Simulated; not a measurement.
# V2F6, r2SCAN: a self-consistent calculation at fixed positions

Program: an electronic-structure code (development build), plane waves with its own PAW datasets. The cell is a known structure type with other elements put in, at an estimated volume. It was generated, and needn't be a real material.

## Input

Lengths are in Å, energies in eV and positions fractional. Keys for the starting density, mixing and convergence are left out.

```yaml
crystal:
  lattice:
    - [0.0, 3.88170076, 3.88170076]
    - [3.88170076, 0.0, 3.88170076]
    - [3.88170076, 3.88170076, 0.0]
  symmetry: { detect: false, time_reversal: true }
  atoms:
    - { symbol: V, position: [0.0, 0.0, 0.0], spin: 2.0 }
    - { symbol: V, position: [0.5, 0.5, 0.5], spin: 2.0 }
    - { symbol: F, position: [0.75, 0.25, 0.25] }
    - { symbol: F, position: [0.25, 0.75, 0.75] }
    - { symbol: F, position: [0.25, 0.75, 0.25] }
    - { symbol: F, position: [0.75, 0.25, 0.75] }
    - { symbol: F, position: [0.25, 0.25, 0.75] }
    - { symbol: F, position: [0.75, 0.75, 0.25] }
kpoints:
  mp_grid: { grid: [4, 4, 4], shift: [0.0, 0.0, 0.0] }
magnetization:
  spin_polarized: true
scf:
  occupations: { method: fermi_dirac, width: 0.0413 }
hamiltonian:
  pseudopotentials: { kind: paw }
  xc: r2scan
basis:
  ecutwfc: 500
```

## Result

- Free energy: -10701.3376 eV per cell, -1337.6672 eV per atom (its zero depends on the PAW datasets)
- Energy extrapolated to zero smearing: -10701.3373 eV per cell
- Valence electrons: 68
- k-points at the start of the run: 36
- Spin: collinear
- Total spin moment of the cell: about 4.0 μB

Electrons near each atom are the smooth valence density's integral over a sphere (radii in Å: V 1.40, F 0.96). The spheres may overlap, only waves up to 11 Å⁻¹ are summed, and the values aren't ionic charges. The spin moments are the program's own, from other spheres that don't overlap.

| Atom | Electrons | Spin moment, μB |
|---|---|---|
| V 1 | 12.77 | 1.55 |
| V 2 | 12.77 | 1.55 |
| F 3 | 6.78 | 0.01 |
| F 4 | 6.78 | 0.01 |
| F 5 | 6.78 | 0.01 |
| F 6 | 6.78 | 0.01 |
| F 7 | 6.78 | 0.02 |
| F 8 | 6.78 | 0.02 |

Long-wave Fourier components of the smooth valence density, as the integral over the cell of the density times exp(-iG·r), in electrons:

| h k l | d, Å | Re | Im |
|---|---|---|---|
| 0 1 0 | 4.482 | -0.02 | 0.00 |
| 1 0 0 | 4.482 | 0.02 | 0.00 |
| 0 1 1 | 3.882 | 31.0 | 0.00 |
| 1 0 1 | 3.882 | 31.0 | 0.00 |
| 1 1 0 | 3.882 | 31.0 | 0.00 |
| 1 1 2 | 2.745 | 4.80 | 0.00 |
| 1 2 1 | 2.745 | 4.90 | 0.00 |
| 1 -1 0 | 2.745 | 4.92 | 0.00 |
| 2 1 1 | 2.745 | 4.90 | 0.00 |
| 0 1 -1 | 2.745 | 4.82 | 0.00 |
| 1 0 -1 | 2.745 | 4.82 | 0.00 |
| 0 1 2 | 2.341 | 0.10 | 0.00 |
| 1 0 2 | 2.341 | -0.10 | 0.00 |
| 1 2 0 | 2.341 | -0.08 | 0.00 |

This state isn't known to be the ground state.
